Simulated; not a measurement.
# V3La, PBE: a self-consistent calculation at fixed positions

Program: an electronic-structure code (development build), plane waves with its own PAW datasets. The cell is a known structure type with other elements put in, at an estimated volume. It was generated, and needn't be a real material.

## Input

Lengths are in Å, energies in eV and positions fractional. Keys for the starting density, mixing and convergence are left out.

```yaml
crystal:
  lattice:
    - [4.302108, 0.0, 0.0]
    - [0.0, 4.302108, 0.0]
    - [0.0, 0.0, 4.302108]
  atoms:
    - { symbol: V, position: [0.0, 0.5, 0.5] }
    - { symbol: V, position: [0.5, 0.0, 0.5] }
    - { symbol: V, position: [0.5, 0.5, 0.0] }
    - { symbol: La, position: [0.0, 0.0, 0.0] }
kpoints:
  mp_grid: { grid: [4, 4, 4], shift: [0.5, 0.5, 0.5] }
magnetization:
  spin_polarized: false
scf:
  occupations: { method: fermi_dirac }
  lower_state_search: "off"
hamiltonian:
  pseudopotentials: { kind: paw }
  xc: pbe
basis:
  ecutwfc: 420
```

## Result

- Free energy: -14983.7198 eV per cell, -3745.9299 eV per atom (its zero depends on the PAW datasets)
- Energy extrapolated to zero smearing: -14983.5470 eV per cell
- Valence electrons: 50
- k-points at the start of the run: 4
- Spin: not polarised

Electrons near each atom are the smooth valence density's integral over a sphere (radii in Å: V 1.40, La 1.40). The spheres may overlap, only waves up to 11 Å⁻¹ are summed, and the values aren't ionic charges.

| Atom | Electrons |
|---|---|
| V 1 | 11.93 |
| V 2 | 11.93 |
| V 3 | 11.93 |
| La 4 | 8.53 |

Long-wave Fourier components of the smooth valence density, as its integral over the cell times exp(-iG·r), in electrons:

| h k l | d, Å | Re | Im |
|---|---|---|---|
| 0 0 1 | 4.302 | -3.73 | 0.00 |
| 0 1 0 | 4.302 | -3.73 | 0.00 |
| 1 0 0 | 4.302 | -3.73 | 0.00 |
| 0 1 1 | 3.042 | -4.24 | 0.00 |
| 0 1 -1 | 3.042 | -4.24 | 0.00 |
| 1 0 1 | 3.042 | -4.24 | 0.00 |
| 1 0 -1 | 3.042 | -4.24 | 0.00 |
| 1 1 0 | 3.042 | -4.24 | 0.00 |
| 1 -1 0 | 3.042 | -4.24 | 0.00 |
| 1 1 1 | 2.484 | 23.9 | 0.00 |
| 1 1 -1 | 2.484 | 23.9 | 0.00 |
| 1 -1 1 | 2.484 | 23.9 | 0.00 |
| 1 -1 -1 | 2.484 | 23.9 | 0.00 |
| 0 0 2 | 2.151 | 20.2 | 0.00 |

This state isn't known to be the ground state.
